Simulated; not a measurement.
# RhSe, ωPBEh: a self-consistent calculation at fixed positions

Program: an electronic-structure code (development build), plane waves with its own PAW datasets. The cell is a known structure type with other elements put in, at an estimated volume. It was generated, and needn't be a real material.

## Input

Lengths are in Å, energies in eV and positions fractional. Keys for the starting density, mixing and convergence are left out.

```yaml
crystal:
  lattice:
    - [0.0, 2.661134, 2.661134]
    - [2.661134, 0.0, 2.661134]
    - [2.661134, 2.661134, 0.0]
  atoms:
    - { symbol: Rh, position: [0.0, 0.0, 0.0], spin: 1.0 }
    - { symbol: Se, position: [0.5, 0.5, 0.5] }
kpoints:
  mp_grid: { grid: [4, 4, 4], shift: [0, 0, 0] }
magnetization:
  spin_polarized: true
scf:
  occupations: { method: fermi_dirac }
hamiltonian:
  pseudopotentials: { kind: paw }
  xc: wpbeh
basis:
  ecutwfc: 420
```

## Result

The hybrid ran on the mesh above. Its free energy and density were then corrected to a 6×6×6 mesh, by adding the change that a PBE run showed between the two meshes.

- Free energy: -11872.9760 eV per cell, -5936.4880 eV per atom (its zero depends on the PAW datasets)
- Valence electrons: 33
- k-points at the start of the run: 8
- Spin: collinear
- Total spin moment of the cell: about 0.2 μB

Electrons near each atom are the smooth valence density's integral over a sphere (radii in Å: Rh 1.40, Se 1.40). The spheres may overlap, only waves up to 11 Å⁻¹ are summed, and the values aren't ionic charges. The spin moments are the program's own, from other spheres that don't overlap.

| Atom | Electrons | Spin moment, μB |
|---|---|---|
| Rh 1 | 16.08 | 0.18 |
| Se 2 | 15.06 | -0.03 |

Long-wave Fourier components of the smooth valence density, as its integral over the cell times exp(-iG·r), in electrons:

| h k l | d, Å | Re | Im |
|---|---|---|---|
| 0 0 1 | 3.073 | -0.06 | 0.00 |
| 0 1 0 | 3.073 | -0.06 | 0.00 |
| 1 0 0 | 3.073 | -0.06 | 0.00 |
| 1 1 1 | 3.073 | -0.06 | 0.00 |
| 0 1 1 | 2.661 | 19.5 | 0.00 |
| 1 0 1 | 2.661 | 19.5 | 0.00 |
| 1 1 0 | 2.661 | 19.5 | 0.00 |
| 0 1 -1 | 1.882 | 13.4 | 0.00 |
| 1 0 -1 | 1.882 | 13.4 | 0.00 |
| 1 1 2 | 1.882 | 13.4 | 0.00 |
| 1 2 1 | 1.882 | 13.4 | 0.00 |
| 1 -1 0 | 1.882 | 13.4 | 0.00 |
| 2 1 1 | 1.882 | 13.4 | 0.00 |
| 0 1 2 | 1.605 | -1.67 | 0.00 |

This state isn't known to be the ground state.
